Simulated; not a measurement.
# CuLaF2Sb2Ni2Tb2, r2SCAN: a self-consistent calculation at fixed positions

Program: an electronic-structure code (development build), plane waves with its own PAW datasets. The cell is a stack of two films. It was generated, and needn't be a real material.

## Input

Lengths are in Å, energies in eV and positions fractional. Keys for the starting density, mixing and convergence are left out.

```yaml
crystal:
  lattice:
    - [4.298965, -0.038954, -0.000388]
    - [-2.115746, -3.754129, 0.003944]
    - [-0.001314, -0.014671, 14.426919]
  atoms:
    - { symbol: Cu, position: [0.799327, 0.630421, 0.056916] }
    - { symbol: La, position: [0.456251, 0.943473, 0.241139] }
    - { symbol: F, position: [0.792889, 0.611638, 0.173588] }
    - { symbol: F, position: [0.150497, 0.306926, 0.307851] }
    - { symbol: Sb, position: [0.274263, 0.752278, 0.464352] }
    - { symbol: Sb, position: [0.610041, 0.411785, 0.762606] }
    - { symbol: Ni, position: [0.614485, 0.41554, 0.542498] }
    - { symbol: Ni, position: [0.94701, 0.071095, 0.825741] }
    - { symbol: Tb, position: [0.935153, 0.075554, 0.619891] }
    - { symbol: Tb, position: [0.270996, 0.727665, 0.901354] }
kpoints:
  mp_grid: { grid: [5, 5, 2], shift: [0.5, 0.0, 0.0] }
magnetization:
  spin_polarized: false
scf:
  occupations: { method: fermi_dirac }
  lower_state_search: standard
hamiltonian:
  pseudopotentials: { kind: paw }
  xc: r2scan
basis:
  ecutwfc: 500
```

## Result

- Free energy: -59112.3571 eV per cell, -5911.2357 eV per atom (its zero depends on the PAW datasets)
- Energy extrapolated to zero smearing: -59112.2081 eV per cell
- Valence electrons: 148
- k-points at the start of the run: 26
- Spin: not polarised

Electrons near each atom are the smooth valence density's integral over a sphere (radii in Å: Cu 1.40, La 1.40, F 0.96, Sb 1.40, Ni 1.38, Tb 1.40). The spheres may overlap, only waves up to 11 Å⁻¹ are summed, and the values aren't ionic charges.

| Atom | Electrons |
|---|---|
| Cu 1 | 19.08 |
| La 2 | 8.03 |
| F 3 | 6.84 |
| F 4 | 6.69 |
| Sb 5 | 13.10 |
| Sb 6 | 13.29 |
| Ni 7 | 17.62 |
| Ni 8 | 17.79 |
| Tb 9 | 16.83 |
| Tb 10 | 16.81 |

Long-wave Fourier components of the smooth valence density, as its integral over the cell times exp(-iG·r), in electrons:

| h k l | d, Å | Re | Im |
|---|---|---|---|
| 0 0 1 | 14.427 | -1.67 | 25.7 |
| 0 0 2 | 7.213 | 6.49 | -1.39 |
| 0 0 3 | 4.809 | -27.4 | 11.9 |
| 0 1 0 | 3.773 | -10.5 | 9.79 |
| 1 0 0 | 3.764 | 8.56 | 17.7 |
| 1 -1 0 | 3.706 | 12.2 | -12.0 |
| 0 1 1 | 3.652 | 12.3 | 35.0 |
| 0 1 -1 | 3.649 | -19.5 | 12.1 |
| 1 0 1 | 3.643 | 4.19 | 15.1 |
| 1 0 -1 | 3.642 | 19.0 | -0.78 |
| 0 0 4 | 3.607 | 0.89 | -30.7 |
| 1 -1 -1 | 3.591 | 10.0 | -17.0 |
| 1 -1 1 | 3.589 | -7.97 | 6.25 |
| 0 1 2 | 3.346 | -23.3 | 34.9 |

This state isn't known to be the ground state.
